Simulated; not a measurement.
# F6CdTi, r2SCAN: a self-consistent calculation at fixed positions

Program: an electronic-structure code (development build), plane waves with its own PAW datasets. The cell matches entry 1527894 of the Crystallography Open Database, at 1.038 times its volume per atom.

## Input

Lengths are in Å, energies in eV and positions fractional. Keys for the starting density, mixing and convergence are left out.

```yaml
crystal:
  lattice:
    - [5.426096, 0.0, 0.0]
    - [-2.713048, 4.699141, 0.0]
    - [-2.713048, 1.56638, 4.788327]
  atoms:
    - { symbol: F, position: [0.385, 0.96, 0.21] }
    - { symbol: F, position: [0.04, 0.215, 0.21] }
    - { symbol: F, position: [0.785, 0.615, 0.21] }
    - { symbol: F, position: [0.615, 0.04, 0.79] }
    - { symbol: F, position: [0.96, 0.785, 0.79] }
    - { symbol: F, position: [0.215, 0.385, 0.79] }
    - { symbol: Cd, position: [0.0, 0.0, 0.0] }
    - { symbol: Ti, position: [0.5, 0.5, 0.5] }
kpoints:
  mp_grid: { grid: [4, 4, 4], shift: [0.0, 0.0, 0.5] }
magnetization:
  spin_polarized: false
scf:
  occupations: { method: fermi_dirac }
  lower_state_search: "off"
hamiltonian:
  pseudopotentials: { kind: paw }
  xc: r2scan
basis:
  ecutwfc: 500
```

## Result

- Free energy: -15627.5964 eV per cell, -1953.4496 eV per atom (its zero depends on the PAW datasets)
- Energy extrapolated to zero smearing: -15627.5184 eV per cell
- Valence electrons: 74
- k-points at the start of the run: 12
- Spin: not polarised

Electrons near each atom are the smooth valence density's integral over a sphere (radii in Å: F 0.96, Cd 1.40, Ti 1.40). The spheres may overlap, only waves up to 11 Å⁻¹ are summed, and the values aren't ionic charges.

| Atom | Electrons |
|---|---|
| F 1 | 6.71 |
| F 2 | 6.71 |
| F 3 | 6.71 |
| F 4 | 6.71 |
| F 5 | 6.71 |
| F 6 | 6.71 |
| Cd 7 | 20.05 |
| Ti 8 | 9.84 |

Long-wave Fourier components of the smooth valence density, as its integral over the cell times exp(-iG·r), in electrons:

| h k l | d, Å | Re | Im |
|---|---|---|---|
| 0 0 1 | 4.788 | 17.2 | 0.00 |
| 0 1 0 | 4.466 | 13.0 | 0.00 |
| 1 0 0 | 4.466 | 13.0 | 0.00 |
| 1 -1 -1 | 4.466 | 13.0 | 0.00 |
| 0 1 1 | 3.932 | 24.1 | 0.00 |
| 1 0 -1 | 3.932 | 24.1 | 0.00 |
| 1 -1 0 | 3.932 | 24.1 | 0.00 |
| 0 1 -1 | 2.853 | 21.5 | 0.00 |
| 1 0 1 | 2.853 | 21.5 | 0.00 |
| 1 -1 -2 | 2.853 | 21.5 | 0.00 |
| 1 1 0 | 2.713 | 4.50 | 0.00 |
| 1 -2 -1 | 2.713 | 4.50 | 0.00 |
| 2 -1 -1 | 2.713 | 4.50 | 0.00 |
| 1 0 -2 | 2.451 | 1.49 | 0.00 |

This state isn't known to be the ground state.
